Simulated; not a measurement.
# O2LiV, a composed functional: a self-consistent calculation at fixed positions

Program: an electronic-structure code (development build), plane waves with its own PAW datasets. The cell is a known structure type with other elements put in, at an estimated volume. It was generated, and needn't be a real material.

## Input

Lengths are in Å, energies in eV and positions fractional. Keys for the starting density, mixing and convergence are left out.

```yaml
crystal:
  lattice:
    - [2.936088, 0.0, 0.0]
    - [-1.468044, 2.542727, 0.0]
    - [0.0, -1.695148, 4.868552]
  atoms:
    - { symbol: O, position: [0.2416, 0.4832, 0.7248] }
    - { symbol: O, position: [0.7584, 0.5168, 0.2752] }
    - { symbol: Li, position: [0.0, 0.0, 0.0] }
    - { symbol: V, position: [0.5, 0.0, 0.5], spin: 2.0 }
kpoints:
  mp_grid: { grid: [7, 7, 4], shift: [0, 0, 0] }
magnetization:
  spin_polarized: true
scf:
  occupations: { method: fermi_dirac }
hamiltonian:
  pseudopotentials: { kind: paw }
  xc:
    exchange: hjs_pbesol
    correlation: pbesol
    exx: { coeff: 0.264, omega: 0.291 }
basis:
  ecutwfc: 420
```

## Result

- Free energy: -4226.3153 eV per cell, -1056.5788 eV per atom (its zero depends on the PAW datasets)
- Energy extrapolated to zero smearing: -4226.3153 eV per cell
- Valence electrons: 28
- k-points at the start of the run: 60
- Spin: collinear
- Total spin moment of the cell: about 2.0 μB

Electrons near each atom are the smooth valence density's integral over a sphere (radii in Å: O 0.95, Li 1.40, V 1.40). The spheres may overlap, only waves up to 11 Å⁻¹ are summed, and the values aren't ionic charges. The spin moments are the program's own, from other spheres that don't overlap.

| Atom | Electrons | Spin moment, μB |
|---|---|---|
| O 1 | 5.79 | 0.03 |
| O 2 | 5.79 | 0.03 |
| Li 3 | 3.20 | 0.00 |
| V 4 | 12.90 | 1.54 |

Long-wave Fourier components of the smooth valence density, as its integral over the cell times exp(-iG·r), in electrons:

| h k l | d, Å | Re | Im |
|---|---|---|---|
| 0 0 1 | 4.869 | -9.95 | 0.00 |
| 1 0 0 | 2.505 | -5.01 | 0.00 |
| 1 -1 0 | 2.505 | -5.01 | 0.00 |
| 0 1 -1 | 2.505 | -5.01 | 0.00 |
| 0 0 2 | 2.434 | 1.46 | 0.00 |
| 0 1 0 | 2.401 | 1.01 | 0.00 |
| 1 0 -1 | 2.401 | 1.01 | 0.00 |
| 1 -1 1 | 2.401 | 1.01 | 0.00 |
| 0 1 -2 | 2.087 | 13.8 | 0.00 |
| 1 0 1 | 2.087 | 13.8 | 0.00 |
| 1 -1 -1 | 2.087 | 13.8 | 0.00 |
| 0 1 1 | 1.918 | -2.55 | 0.00 |
| 1 0 -2 | 1.918 | -2.55 | 0.00 |
| 1 -1 2 | 1.918 | -2.55 | 0.00 |

This state isn't known to be the ground state.
